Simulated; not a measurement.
# SnLuPd2, PBE: a self-consistent calculation at fixed positions

Program: an electronic-structure code (development build), plane waves with its own PAW datasets. The cell matches entry 1522423 of the Crystallography Open Database, at 1.040 times its volume per atom.

## Input

Lengths are in Å, energies in eV and positions fractional. Keys for the starting density, mixing and convergence are left out.

```yaml
crystal:
  lattice:
    - [0.0, 3.36631364, 3.36631364]
    - [3.36631364, 0.0, 3.36631364]
    - [3.36631364, 3.36631364, 0.0]
  atoms:
    - { symbol: Sn, position: [0.5, 0.5, 0.5] }
    - { symbol: Lu, position: [0.0, 0.0, 0.0] }
    - { symbol: Pd, position: [0.25, 0.25, 0.25] }
    - { symbol: Pd, position: [0.75, 0.75, 0.75] }
kpoints:
  mp_grid: { grid: [5, 5, 5], shift: [0.0, 0.0, 0.0] }
magnetization:
  spin_polarized: false
scf:
  occupations: { method: fermi_dirac }
hamiltonian:
  pseudopotentials: { kind: paw }
  xc: pbe
basis:
  ecutwfc: 420
```

## Result

- Free energy: -34705.7711 eV per cell, -8676.4428 eV per atom (its zero depends on the PAW datasets)
- Energy extrapolated to zero smearing: -34705.7405 eV per cell
- Valence electrons: 75
- k-points at the start of the run: 10
- Spin: not polarised

Electrons near each atom are the smooth valence density's integral over a sphere (radii in Å: Sn 1.40, Lu 1.40, Pd 1.40). The spheres may overlap, only waves up to 11 Å⁻¹ are summed, and the values aren't ionic charges.

| Atom | Electrons |
|---|---|
| Sn 1 | 12.29 |
| Lu 2 | 22.92 |
| Pd 3 | 17.34 |
| Pd 4 | 17.34 |

Long-wave Fourier components of the smooth valence density, as its integral over the cell times exp(-iG·r), in electrons:

| h k l | d, Å | Re | Im |
|---|---|---|---|
| 0 0 1 | 3.887 | 9.66 | 0.00 |
| 0 1 0 | 3.887 | 9.66 | 0.00 |
| 1 0 0 | 3.887 | 9.66 | 0.00 |
| 1 1 1 | 3.887 | 9.66 | 0.00 |
| 0 1 1 | 3.366 | 1.82 | 0.00 |
| 1 0 1 | 3.366 | 1.82 | 0.00 |
| 1 1 0 | 3.366 | 1.82 | 0.00 |
| 0 1 -1 | 2.380 | 39.7 | 0.00 |
| 1 0 -1 | 2.380 | 39.7 | 0.00 |
| 1 1 2 | 2.380 | 39.7 | 0.00 |
| 1 2 1 | 2.380 | 39.7 | 0.00 |
| 1 -1 0 | 2.380 | 39.7 | 0.00 |
| 2 1 1 | 2.380 | 39.7 | 0.00 |
| 1 1 -1 | 2.030 | 7.43 | 0.00 |

This state isn't known to be the ground state.
